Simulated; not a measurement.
# ReTi, PBE: a self-consistent calculation at fixed positions

Program: an electronic-structure code (development build), plane waves with its own PAW datasets. The cell matches entry 1523516 of the Crystallography Open Database, at 1.022 times its volume per atom.

## Input

Lengths are in Å, energies in eV and positions fractional. Keys for the starting density, mixing and convergence are left out.

```yaml
crystal:
  lattice:
    - [3.140442, 0.0, 0.0]
    - [0.0, 3.140442, 0.0]
    - [0.0, 0.0, 3.140442]
  atoms:
    - { symbol: Re, position: [0.0, 0.0, 0.0] }
    - { symbol: Ti, position: [0.5, 0.5, 0.5] }
kpoints:
  mp_grid: { grid: [6, 6, 6], shift: [0.5, 0.5, 0.5] }
magnetization:
  spin_polarized: false
scf:
  occupations: { method: fermi_dirac }
  lower_state_search: "off"
hamiltonian:
  pseudopotentials: { kind: paw }
  xc: pbe
basis:
  ecutwfc: 420
```

## Result

- Free energy: -13368.5076 eV per cell, -6684.2538 eV per atom (its zero depends on the PAW datasets)
- Energy extrapolated to zero smearing: -13368.4894 eV per cell
- Valence electrons: 27
- k-points at the start of the run: 10
- Spin: not polarised

Electrons near each atom are the smooth valence density's integral over a sphere (radii in Å: Re 1.40, Ti 1.40). The spheres may overlap, only waves up to 11 Å⁻¹ are summed, and the values aren't ionic charges.

| Atom | Electrons |
|---|---|
| Re 1 | 13.69 |
| Ti 2 | 11.27 |

Long-wave Fourier components of the smooth valence density, as its integral over the cell times exp(-iG·r), in electrons:

| h k l | d, Å | Re | Im |
|---|---|---|---|
| 0 0 1 | 3.140 | 1.04 | 0.00 |
| 0 1 0 | 3.140 | 1.04 | 0.00 |
| 1 0 0 | 3.140 | 1.04 | 0.00 |
| 0 1 1 | 2.221 | 10.9 | 0.00 |
| 0 1 -1 | 2.221 | 10.9 | 0.00 |
| 1 0 1 | 2.221 | 10.9 | 0.00 |
| 1 0 -1 | 2.221 | 10.9 | 0.00 |
| 1 1 0 | 2.221 | 10.9 | 0.00 |
| 1 -1 0 | 2.221 | 10.9 | 0.00 |
| 1 1 1 | 1.813 | -0.49 | 0.00 |
| 1 1 -1 | 1.813 | -0.49 | 0.00 |
| 1 -1 1 | 1.813 | -0.49 | 0.00 |
| 1 -1 -1 | 1.813 | -0.49 | 0.00 |
| 0 0 2 | 1.570 | 5.82 | 0.00 |

This state isn't known to be the ground state.
